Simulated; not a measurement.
# SbBa2O6Tm, a composed functional: a self-consistent calculation at fixed positions

Program: an electronic-structure code (development build), plane waves with its own PAW datasets. The cell is a known structure type with other elements put in, then strained and with its atoms displaced. It was generated, and needn't be a real material.

## Input

Lengths are in Å, energies in eV and positions fractional. Keys for the starting density, mixing and convergence are left out.

```yaml
crystal:
  lattice:
    - [0.0019, 4.320763, 4.30892]
    - [4.268178, 0.043786, 4.267034]
    - [4.278684, 4.289383, 0.03328]
  atoms:
    - { symbol: Sb, position: [0.982602, 0.984901, 0.031124] }
    - { symbol: Ba, position: [0.255716, 0.261876, 0.249558] }
    - { symbol: Ba, position: [0.71015, 0.73481, 0.779033] }
    - { symbol: O, position: [0.745926, 0.263521, 0.240322] }
    - { symbol: O, position: [0.246849, 0.759445, 0.228059] }
    - { symbol: O, position: [0.229604, 0.764553, 0.77171] }
    - { symbol: O, position: [0.771367, 0.256978, 0.739182] }
    - { symbol: O, position: [0.217376, 0.235502, 0.782972] }
    - { symbol: O, position: [0.774478, 0.73465, 0.241069] }
    - { symbol: Tm, position: [0.53181, 0.512133, 0.483079] }
kpoints:
  mp_grid: { grid: [4, 4, 4], shift: [0.0, 0.0, 0.0] }
magnetization:
  spin_polarized: false
scf:
  occupations: { method: fermi_dirac, width: 0.0583 }
  lower_state_search: standard
hamiltonian:
  pseudopotentials: { kind: paw }
  xc: { exchange: r2scan, correlation: pbe }
basis:
  ecutwfc: 500
```

## Result

- Free energy: -34769.3372 eV per cell, -3476.9337 eV per atom (its zero depends on the PAW datasets)
- Energy extrapolated to zero smearing: -34769.2691 eV per cell
- Valence electrons: 94
- k-points at the start of the run: 36
- Spin: not polarised

Electrons near each atom are the smooth valence density's integral over a sphere (radii in Å: Sb 1.40, Ba 1.40, O 0.95, Tm 1.40). The spheres may overlap, only waves up to 11 Å⁻¹ are summed, and the values aren't ionic charges.

| Atom | Electrons |
|---|---|
| Sb 1 | 13.54 |
| Ba 2 | 7.35 |
| Ba 3 | 7.34 |
| O 4 | 5.74 |
| O 5 | 5.74 |
| O 6 | 5.71 |
| O 7 | 5.71 |
| O 8 | 5.67 |
| O 9 | 5.83 |
| Tm 10 | 21.19 |

Long-wave Fourier components of the smooth valence density, as the integral over the cell of the density times exp(-iG·r), in electrons:

| h k l | d, Å | Re | Im |
|---|---|---|---|
| 1 1 1 | 4.967 | -3.46 | 3.32 |
| 1 0 0 | 4.964 | -5.74 | 4.80 |
| 0 0 1 | 4.916 | -3.67 | -4.33 |
| 0 1 0 | 4.900 | -8.67 | 2.47 |
| 1 0 1 | 4.283 | 28.8 | -3.47 |
| 0 1 1 | 4.272 | 28.8 | 2.45 |
| 1 1 0 | 4.271 | 28.5 | -6.68 |
| 2 1 1 | 3.051 | 21.3 | -3.60 |
| 1 1 2 | 3.029 | 22.2 | -3.45 |
| 1 0 -1 | 3.024 | 21.2 | -4.24 |
| 1 -1 0 | 3.020 | 21.9 | -3.25 |
| 1 2 1 | 3.017 | 21.5 | -3.22 |
| 0 1 -1 | 2.998 | 21.5 | -0.28 |
| 2 1 2 | 2.595 | -7.24 | 3.05 |

This state isn't known to be the ground state. Spin polarisation was switched off, and a magnetic state may lie much lower.
